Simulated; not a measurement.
# SnAg2S4Ba, Hartree-Fock: a self-consistent calculation at fixed positions

Program: an electronic-structure code (development build), plane waves with its own PAW datasets. The cell is a known structure type with other elements put in, then strained and with its atoms displaced. It was generated, and needn't be a real material.

## Input

Lengths are in Å, energies in eV and positions fractional. Keys for the starting density, mixing and convergence are left out.

```yaml
crystal:
  lattice:
    - [-3.345239, 3.499682, 4.221561]
    - [3.251234, -3.271315, 3.947]
    - [3.584474, 3.51055, -4.027063]
  atoms:
    - { symbol: Sn, position: [0.493898, 0.490614, 0.985578] }
    - { symbol: Ag, position: [0.76826, 0.247436, 0.518243] }
    - { symbol: Ag, position: [0.278508, 0.747956, 0.51349] }
    - { symbol: S, position: [0.532596, 0.523854, 0.379801] }
    - { symbol: S, position: [0.450685, 0.843218, 0.005529] }
    - { symbol: S, position: [0.15303, 0.144041, 0.610302] }
    - { symbol: S, position: [0.87081, 0.4752, 0.991222] }
    - { symbol: Ba, position: [0.010254, 0.000985, 0.992413] }
kpoints:
  mp_grid: { grid: [2, 2, 2], shift: [0, 0, 0] }
magnetization:
  spin_polarized: false
scf:
  occupations: { method: gaussian, width: 0.2416 }
hamiltonian:
  pseudopotentials: { kind: paw }
  xc: hf
basis:
  ecutwfc: 420
```

## Result

The hybrid ran on the mesh above. Its free energy and density were then corrected to a 4×4×4 mesh, by adding the change that a PBE run showed between the two meshes.

- Free energy: -30473.4242 eV per cell, -3809.1780 eV per atom (its zero depends on the PAW datasets)
- Valence electrons: 86
- k-points at the start of the run: 8
- Spin: not polarised

Electrons near each atom are the smooth valence density's integral over a sphere (radii in Å: Sn 1.40, Ag 1.40, S 1.32, Ba 1.40). The spheres may overlap, only waves up to 11 Å⁻¹ are summed, and the values aren't ionic charges.

| Atom | Electrons |
|---|---|
| Sn 1 | 12.56 |
| Ag 2 | 18.07 |
| Ag 3 | 18.06 |
| S 4 | 5.52 |
| S 5 | 5.64 |
| S 6 | 5.54 |
| S 7 | 5.49 |
| Ba 8 | 7.28 |

Long-wave Fourier components of the smooth valence density, as the integral over the cell of the density times exp(-iG·r), in electrons:

| h k l | d, Å | Re | Im |
|---|---|---|---|
| 1 0 0 | 5.463 | -8.89 | -1.66 |
| 1 0 -1 | 5.302 | -5.92 | -1.22 |
| 0 1 0 | 5.167 | -8.35 | -0.48 |
| 0 1 -1 | 5.164 | -9.07 | 0.77 |
| 0 0 1 | 5.062 | -12.7 | 4.39 |
| 1 -1 0 | 4.719 | -12.9 | 4.11 |
| 1 1 -1 | 4.079 | -21.6 | 0.61 |
| 1 -1 1 | 3.494 | 30.1 | -6.50 |
| 1 -1 -1 | 3.411 | 30.3 | -2.56 |
| 1 1 0 | 3.210 | 38.1 | -12.4 |
| 2 0 -1 | 3.176 | 38.2 | 4.48 |
| 1 1 -2 | 3.143 | 37.4 | -8.80 |
| 1 0 1 | 3.022 | -2.44 | 4.42 |
| 0 2 -1 | 3.003 | 35.6 | 11.2 |

This state isn't known to be the ground state.
